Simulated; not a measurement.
# Cs2Cu4F6, r2SCAN: a self-consistent calculation at fixed positions

Program: an electronic-structure code (development build), plane waves with its own PAW datasets. The cell is a known structure type with other elements put in, then strained and with its atoms displaced. It was generated, and needn't be a real material.

## Input

Lengths are in Å, energies in eV and positions fractional. Keys for the starting density, mixing and convergence are left out.

```yaml
crystal:
  lattice:
    - [3.958055, 5.134838, -0.069355]
    - [4.206025, -5.333073, 0.021309]
    - [0.028294, 0.042684, -5.066393]
  atoms:
    - { symbol: Cs, position: [0.667136, 0.344582, 0.74831] }
    - { symbol: Cs, position: [0.324628, 0.654902, 0.244072] }
    - { symbol: Cu, position: [0.813789, 0.82884, 0.045812] }
    - { symbol: Cu, position: [0.170178, 0.131422, 0.493171] }
    - { symbol: Cu, position: [0.19361, 0.180241, 0.007177] }
    - { symbol: Cu, position: [0.869454, 0.853715, 0.482773] }
    - { symbol: F, position: [0.135127, 0.887752, 0.763721] }
    - { symbol: F, position: [0.904525, 0.122241, 0.276609] }
    - { symbol: F, position: [0.585156, 0.811328, 0.718339] }
    - { symbol: F, position: [0.422651, 0.168276, 0.242] }
    - { symbol: F, position: [0.834489, 0.594735, 0.278873] }
    - { symbol: F, position: [0.157113, 0.378339, 0.736468] }
kpoints:
  mp_grid: { grid: [3, 3, 4], shift: [0.5, 0.5, 0.0] }
magnetization:
  spin_polarized: false
scf:
  occupations: { method: fermi_dirac, width: 0.046 }
  lower_state_search: "off"
hamiltonian:
  pseudopotentials: { kind: paw }
  xc: r2scan
basis:
  ecutwfc: 500
```

## Result

- Free energy: -42756.7062 eV per cell, -3563.0589 eV per atom (its zero depends on the PAW datasets)
- Energy extrapolated to zero smearing: -42756.7061 eV per cell
- Valence electrons: 136
- k-points at the start of the run: 19
- Spin: not polarised

Electrons near each atom are the smooth valence density's integral over a sphere (radii in Å: Cs 1.40, Cu 1.40, F 0.96). The spheres may overlap, only waves up to 11 Å⁻¹ are summed, and the values aren't ionic charges.

| Atom | Electrons |
|---|---|
| Cs 1 | 6.69 |
| Cs 2 | 6.68 |
| Cu 3 | 18.36 |
| Cu 4 | 18.70 |
| Cu 5 | 18.63 |
| Cu 6 | 18.67 |
| F 7 | 6.68 |
| F 8 | 6.71 |
| F 9 | 6.68 |
| F 10 | 6.72 |
| F 11 | 6.72 |
| F 12 | 6.71 |

Long-wave Fourier components of the smooth valence density, as its integral over the cell times exp(-iG·r), in electrons:

| h k l | d, Å | Re | Im |
|---|---|---|---|
| 0 1 0 | 6.587 | 36.4 | -0.18 |
| 1 0 0 | 6.287 | 32.5 | -3.85 |
| 1 -1 0 | 5.229 | 66.1 | -6.08 |
| 0 0 1 | 5.066 | -3.70 | -8.14 |
| 1 1 0 | 4.078 | -29.5 | -1.66 |
| 0 1 -1 | 4.018 | -6.34 | 1.58 |
| 0 1 1 | 4.013 | -5.53 | -6.21 |
| 1 0 1 | 3.983 | 0.89 | -5.19 |
| 1 0 -1 | 3.907 | -16.4 | 3.27 |
| 1 -1 1 | 3.671 | -5.19 | -3.54 |
| 1 -1 -1 | 3.607 | 3.79 | 9.90 |
| 0 2 0 | 3.293 | -29.5 | 0.09 |
| 1 -2 0 | 3.263 | 39.1 | -3.97 |
| 1 1 1 | 3.196 | -3.34 | 4.94 |

This state isn't known to be the ground state.
